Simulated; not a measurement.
# AgLa, PBE: a self-consistent calculation at fixed positions

Program: an electronic-structure code (development build), plane waves with its own PAW datasets. The cell is a slab in vacuum. It was generated, and needn't be a real material.

## Input

Lengths are in Å, energies in eV and positions fractional. Keys for the starting density, mixing and convergence are left out.

```yaml
crystal:
  lattice:
    - [3.75053, 0.0, 0.0]
    - [0.040393, 3.756219, 0.0]
    - [0.0, 0.0, 12.925705]
  atoms:
    - { symbol: Ag, position: [0.996405, 0.984106, 0.223988] }
    - { symbol: La, position: [0.529518, 0.448985, 0.063476] }
kpoints:
  mp_grid: { grid: [5, 5, 1], shift: [0.5, 0.0, 0.0] }
magnetization:
  spin_polarized: false
scf:
  occupations: { method: gaussian, width: 0.1318 }
  lower_state_search: "off"
hamiltonian:
  pseudopotentials: { kind: paw }
  xc: pbe
basis:
  ecutwfc: 420
```

## Result

- Free energy: -13839.3849 eV per cell, -6919.6924 eV per atom (its zero depends on the PAW datasets)
- Energy extrapolated to zero smearing: -13839.3716 eV per cell
- Valence electrons: 30
- k-points at the start of the run: 13
- Spin: not polarised

Electrons near each atom are the smooth valence density's integral over a sphere (radii in Å: Ag 1.40, La 1.40). The spheres may overlap, only waves up to 11 Å⁻¹ are summed, and the values aren't ionic charges.

| Atom | Electrons |
|---|---|
| Ag 1 | 17.92 |
| La 2 | 8.14 |

Long-wave Fourier components of the smooth valence density, as its integral over the cell times exp(-iG·r), in electrons:

| h k l | d, Å | Re | Im |
|---|---|---|---|
| 0 0 1 | 12.926 | 12.5 | -22.3 |
| 0 0 2 | 6.463 | -10.4 | -11.7 |
| 0 0 3 | 4.309 | -4.97 | 7.50 |
| 0 1 0 | 3.756 | 9.39 | -0.23 |
| 1 0 0 | 3.750 | 9.34 | 1.30 |
| 0 1 1 | 3.607 | -1.32 | -13.2 |
| 0 1 -1 | 3.607 | -2.80 | 10.7 |
| 1 0 1 | 3.602 | -1.46 | -11.1 |
| 1 0 -1 | 3.602 | -2.86 | 12.9 |
| 0 1 2 | 3.248 | -16.0 | -3.46 |
| 0 1 -2 | 3.248 | -14.9 | -0.97 |
| 1 0 2 | 3.244 | -14.9 | -0.91 |
| 1 0 -2 | 3.244 | -16.3 | 1.44 |
| 0 0 4 | 3.231 | 10.5 | 3.56 |

This state isn't known to be the ground state.
